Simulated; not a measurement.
# EuSi2Ir2, PBE: a self-consistent calculation at fixed positions

Program: an electronic-structure code (development build), plane waves with its own PAW datasets. The cell is disordered. It was generated, and needn't be a real material.

## Input

Lengths are in Å, energies in eV and positions fractional. Keys for the starting density, mixing and convergence are left out.

```yaml
crystal:
  lattice:
    - [4.345388, -0.53274, -1.086755]
    - [-0.017014, 4.246221, -0.059742]
    - [0.17167, 0.153853, 4.598773]
  atoms:
    - { symbol: Eu, position: [0.784124, 0.292673, 0.872728] }
    - { symbol: Si, position: [0.034041, 0.83024, 0.646698] }
    - { symbol: Si, position: [0.524979, 0.762197, 0.569123] }
    - { symbol: Ir, position: [0.27966, 0.191413, 0.345487] }
    - { symbol: Ir, position: [0.428588, 0.742269, 0.054775] }
kpoints:
  mp_grid: { grid: [4, 4, 4], shift: [0.5, 0.5, 0.5] }
magnetization:
  spin_polarized: false
scf:
  occupations: { method: fermi_dirac }
  lower_state_search: "off"
hamiltonian:
  pseudopotentials: { kind: paw }
  xc: pbe
basis:
  ecutwfc: 420
```

## Result

- Free energy: -33902.5389 eV per cell, -6780.5078 eV per atom (its zero depends on the PAW datasets)
- Energy extrapolated to zero smearing: -33902.1679 eV per cell
- Valence electrons: 59
- k-points at the start of the run: 32
- Spin: not polarised

Electrons near each atom are the smooth valence density's integral over a sphere (radii in Å: Eu 1.40, Si 1.40, Ir 1.40). The spheres may overlap, only waves up to 11 Å⁻¹ are summed, and the values aren't ionic charges.

| Atom | Electrons |
|---|---|
| Eu 1 | 15.10 |
| Si 2 | 3.98 |
| Si 3 | 4.45 |
| Ir 4 | 16.16 |
| Ir 5 | 16.33 |

Long-wave Fourier components of the smooth valence density, as its integral over the cell times exp(-iG·r), in electrons:

| h k l | d, Å | Re | Im |
|---|---|---|---|
| 0 0 1 | 4.503 | 10.4 | -3.38 |
| 1 0 0 | 4.381 | -11.6 | -6.32 |
| 0 1 0 | 4.217 | 1.94 | -7.09 |
| 1 0 -1 | 3.528 | 12.1 | 1.65 |
| 1 -1 0 | 3.233 | -4.80 | 3.68 |
| 0 1 -1 | 3.087 | -5.91 | 11.1 |
| 0 1 1 | 3.069 | -3.72 | 2.50 |
| 1 1 0 | 2.874 | 3.70 | -14.6 |
| 1 0 1 | 2.857 | -20.8 | 13.6 |
| 1 -1 -1 | 2.834 | -14.0 | 21.9 |
| 1 1 -1 | 2.594 | 14.6 | -19.4 |
| 1 -1 1 | 2.458 | -12.8 | -1.11 |
| 1 1 1 | 2.282 | 10.6 | 1.94 |
| 0 0 2 | 2.252 | 2.74 | 8.65 |

This state isn't known to be the ground state.
